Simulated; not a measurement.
# O12Cr2Sr4Ni2, PBE +U: a self-consistent calculation at fixed positions

Program: an electronic-structure code (development build), plane waves with its own PAW datasets. The cell is a known structure type with other elements put in, at an estimated volume. It was generated, and needn't be a real material.

## Input

Lengths are in Å, energies in eV and positions fractional. Keys for the starting density, mixing and convergence are left out.

```yaml
crystal:
  lattice:
    - [3.93010232, 3.93010232, 7.86020464]
    - [7.86020464, 3.93010232, 3.93010232]
    - [3.93010232, 7.86020464, 3.93010232]
  atoms:
    - { symbol: O, position: [0.375, 0.875, 0.375] }
    - { symbol: O, position: [0.875, 0.375, 0.875] }
    - { symbol: O, position: [0.375, 0.375, 0.875] }
    - { symbol: O, position: [0.875, 0.875, 0.375] }
    - { symbol: O, position: [0.125, 0.625, 0.125] }
    - { symbol: O, position: [0.625, 0.125, 0.625] }
    - { symbol: O, position: [0.125, 0.125, 0.625] }
    - { symbol: O, position: [0.625, 0.625, 0.125] }
    - { symbol: O, position: [0.375, 0.875, 0.875] }
    - { symbol: O, position: [0.875, 0.375, 0.375] }
    - { symbol: O, position: [0.125, 0.625, 0.625] }
    - { symbol: O, position: [0.625, 0.125, 0.125] }
    - { symbol: Cr, position: [0.25, 0.25, 0.25] }
    - { symbol: Cr, position: [0.75, 0.75, 0.75] }
    - { symbol: Sr, position: [0.125, 0.125, 0.125] }
    - { symbol: Sr, position: [0.625, 0.625, 0.625] }
    - { symbol: Sr, position: [0.375, 0.375, 0.375] }
    - { symbol: Sr, position: [0.875, 0.875, 0.875] }
    - { symbol: Ni, position: [0.0, 0.0, 0.0] }
    - { symbol: Ni, position: [0.5, 0.5, 0.5] }
kpoints:
  mp_grid: { grid: [4, 4, 4], shift: [0.5, 0.5, 0.5] }
magnetization:
  spin_polarized: true
scf:
  occupations: { method: fermi_dirac }
hamiltonian:
  pseudopotentials: { kind: paw }
  xc: pbe
  hubbard:
    projectors: all-electron-ortho-atomic
    sites:
      - { species: Cr, l: d, u_eff: 5.11 }
      - { species: Ni, l: d, u_eff: 1.52 }
basis:
  ecutwfc: 420
```

## Result

- Free energy: -39419.3276 eV per cell, -1970.9664 eV per atom (its zero depends on the PAW datasets)
- Energy extrapolated to zero smearing: -39419.0899 eV per cell
- Valence electrons: 176
- k-points at the start of the run: 10
- Spin: collinear
- Total spin moment of the cell: about 4.1 μB

Electrons near each atom are the smooth valence density's integral over a sphere (radii in Å: O 0.95, Cr 1.40, Sr 1.40, Ni 1.38). The spheres may overlap, only waves up to 11 Å⁻¹ are summed, and the values aren't ionic charges. The spin moments are the program's own, from other spheres that don't overlap.

| Atom | Electrons | Spin moment, μB |
|---|---|---|
| O 1 | 5.61 | -0.23 |
| O 2 | 5.61 | -0.23 |
| O 3 | 5.61 | -0.23 |
| O 4 | 5.61 | -0.23 |
| O 5 | 5.61 | -0.23 |
| O 6 | 5.61 | -0.23 |
| O 7 | 5.61 | -0.23 |
| O 8 | 5.61 | -0.23 |
| O 9 | 5.61 | -0.23 |
| O 10 | 5.61 | -0.23 |
| O 11 | 5.61 | -0.23 |
| O 12 | 5.61 | -0.23 |
| Cr 13 | 14.11 | 2.35 |
| Cr 14 | 14.11 | 2.35 |
| Sr 15 | 8.03 | 0.01 |
| Sr 16 | 8.03 | 0.01 |
| Sr 17 | 8.03 | 0.01 |
| Sr 18 | 8.03 | 0.01 |
| Ni 19 | 18.21 | 0.67 |
| Ni 20 | 18.21 | 0.67 |

Long-wave Fourier components of the smooth valence density, as its integral over the cell times exp(-iG·r), in electrons:

| h k l | d, Å | Re | Im |
|---|---|---|---|
| 1 1 0 | 4.538 | 8.43 | 0.00 |
| 2 2 2 | 4.538 | 8.43 | 0.00 |
| 0 1 1 | 4.538 | 8.43 | 0.00 |
| 1 0 1 | 4.538 | 8.43 | 0.00 |
| 2 1 1 | 3.930 | 47.1 | 0.00 |
| 1 1 2 | 3.930 | 47.1 | 0.00 |
| 1 2 1 | 3.930 | 47.1 | 0.00 |
| 0 1 -1 | 2.779 | 43.0 | 0.00 |
| 1 0 -1 | 2.779 | 43.0 | 0.00 |
| 3 2 3 | 2.779 | 43.0 | 0.00 |
| 3 3 2 | 2.779 | 43.0 | 0.00 |
| 1 -1 0 | 2.779 | 43.0 | 0.00 |
| 2 3 3 | 2.779 | 43.0 | 0.00 |
| 0 0 2 | 2.370 | 8.07 | 0.00 |

This state isn't known to be the ground state.
